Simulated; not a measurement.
# Re2Sn2Zr2, PBE: a self-consistent calculation at fixed positions

Program: an electronic-structure code (development build), plane waves with its own PAW datasets. The cell is a known structure type with other elements put in, then strained and with its atoms displaced. It was generated, and needn't be a real material.

## Input

Lengths are in Å, energies in eV and positions fractional. Keys for the starting density, mixing and convergence are left out.

```yaml
crystal:
  lattice:
    - [3.345581, 0.056441, 0.102035]
    - [0.056441, 3.398984, -0.040267]
    - [0.257277, -0.101531, 8.561888]
  atoms:
    - { symbol: Re, position: [0.741746, 0.736364, 0.74038] }
    - { symbol: Re, position: [0.277511, 0.215795, 0.275285] }
    - { symbol: Sn, position: [0.266466, 0.235551, 0.906944] }
    - { symbol: Sn, position: [0.7955, 0.719868, 0.087053] }
    - { symbol: Zr, position: [0.746564, 0.726057, 0.386244] }
    - { symbol: Zr, position: [0.22763, 0.255904, 0.577599] }
kpoints:
  mp_grid: { grid: [5, 5, 2], shift: [0.5, 0.5, 0.5] }
magnetization:
  spin_polarized: false
scf:
  occupations: { method: fermi_dirac }
  lower_state_search: "off"
hamiltonian:
  pseudopotentials: { kind: paw }
  xc: pbe
basis:
  ecutwfc: 420
```

## Result

- Free energy: -42147.4214 eV per cell, -7024.5702 eV per atom (its zero depends on the PAW datasets)
- Energy extrapolated to zero smearing: -42147.3665 eV per cell
- Valence electrons: 82
- k-points at the start of the run: 25
- Spin: not polarised

Electrons near each atom are the smooth valence density's integral over a sphere (radii in Å: Re 1.40, Sn 1.40, Zr 1.40). The spheres may overlap, only waves up to 11 Å⁻¹ are summed, and the values aren't ionic charges.

| Atom | Electrons |
|---|---|
| Re 1 | 13.90 |
| Re 2 | 14.20 |
| Sn 3 | 12.76 |
| Sn 4 | 12.75 |
| Zr 5 | 10.99 |
| Zr 6 | 10.68 |

Long-wave Fourier components of the smooth valence density, as its integral over the cell times exp(-iG·r), in electrons:

| h k l | d, Å | Re | Im |
|---|---|---|---|
| 0 0 1 | 8.548 | 0.87 | -1.48 |
| 0 0 2 | 4.274 | -6.76 | 3.86 |
| 0 1 0 | 3.397 | -0.97 | 0.00 |
| 1 0 0 | 3.340 | 0.32 | -0.12 |
| 0 1 -1 | 3.184 | 0.96 | 2.60 |
| 1 0 1 | 3.177 | -0.27 | 1.33 |
| 0 1 1 | 3.130 | -1.02 | 0.92 |
| 1 0 -1 | 3.048 | 1.97 | 1.64 |
| 0 0 3 | 2.849 | 5.71 | 0.03 |
| 1 0 2 | 2.713 | 9.48 | -5.90 |
| 0 1 -2 | 2.692 | -8.38 | -4.02 |
| 0 1 2 | 2.627 | 5.42 | -0.34 |
| 1 0 -2 | 2.557 | -4.09 | 1.41 |
| 1 1 0 | 2.424 | -34.7 | -1.65 |

This state isn't known to be the ground state.
